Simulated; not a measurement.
# Cu2Sb2Se4, PBEsol: a self-consistent calculation at fixed positions

Program: an electronic-structure code (development build), plane waves with its own PAW datasets. The cell is a known structure type with other elements put in, then strained and with its atoms displaced. It was generated, and needn't be a real material.

## Input

Lengths are in Å, energies in eV and positions fractional. Keys for the starting density, mixing and convergence are left out.

```yaml
crystal:
  lattice:
    - [-0.108251, 5.857547, -0.039248]
    - [5.965069, -0.108251, -0.046376]
    - [2.973823, 2.913082, -6.079591]
  atoms:
    - { symbol: Cu, position: [0.023141, 0.003182, 0.011293] }
    - { symbol: Cu, position: [0.776629, 0.263482, 0.502071] }
    - { symbol: Sb, position: [0.526374, 0.506979, 0.017853] }
    - { symbol: Sb, position: [0.248014, 0.742243, 0.513011] }
    - { symbol: Se, position: [0.399172, 0.432719, 0.71457] }
    - { symbol: Se, position: [0.598729, 0.112064, 0.259628] }
    - { symbol: Se, position: [0.887118, 0.853372, 0.747498] }
    - { symbol: Se, position: [0.188023, 0.663272, 0.227122] }
kpoints:
  mp_grid: { grid: [4, 4, 3], shift: [0.0, 0.5, 0.0] }
magnetization:
  spin_polarized: false
scf:
  occupations: { method: fermi_dirac }
  lower_state_search: "off"
hamiltonian:
  pseudopotentials: { kind: paw }
  xc: pbesol
basis:
  ecutwfc: 420
```

## Result

- Free energy: -47686.3123 eV per cell, -5960.7890 eV per atom (its zero depends on the PAW datasets)
- Energy extrapolated to zero smearing: -47686.2606 eV per cell
- Valence electrons: 132
- k-points at the start of the run: 24
- Spin: not polarised

Electrons near each atom are the smooth valence density's integral over a sphere (radii in Å: Cu 1.40, Sb 1.40, Se 1.40). The spheres may overlap, only waves up to 11 Å⁻¹ are summed, and the values aren't ionic charges.

| Atom | Electrons |
|---|---|
| Cu 1 | 18.16 |
| Cu 2 | 18.13 |
| Sb 3 | 13.30 |
| Sb 4 | 13.48 |
| Se 5 | 15.17 |
| Se 6 | 15.17 |
| Se 7 | 15.21 |
| Se 8 | 15.20 |

Long-wave Fourier components of the smooth valence density, as the integral over the cell of the density times exp(-iG·r), in electrons:

| h k l | d, Å | Re | Im |
|---|---|---|---|
| 0 0 1 | 6.036 | -2.28 | -1.58 |
| 0 1 1 | 5.379 | 4.67 | 1.19 |
| 0 1 0 | 5.312 | 2.12 | 3.43 |
| 1 0 1 | 5.296 | 0.94 | -0.17 |
| 1 0 0 | 5.240 | 1.36 | 0.40 |
| 1 -1 0 | 4.256 | -0.48 | -0.73 |
| 1 1 1 | 4.102 | -1.59 | -3.71 |
| 1 -1 -1 | 3.481 | 45.9 | -48.1 |
| 1 -1 1 | 3.476 | 47.0 | 38.2 |
| 1 1 2 | 3.425 | 45.6 | -60.0 |
| 1 1 0 | 3.361 | 57.8 | 34.7 |
| 0 1 2 | 3.360 | 6.68 | -5.43 |
| 1 0 2 | 3.337 | 5.43 | 8.44 |
| 0 1 -1 | 3.311 | 11.1 | 14.8 |

This state isn't known to be the ground state.
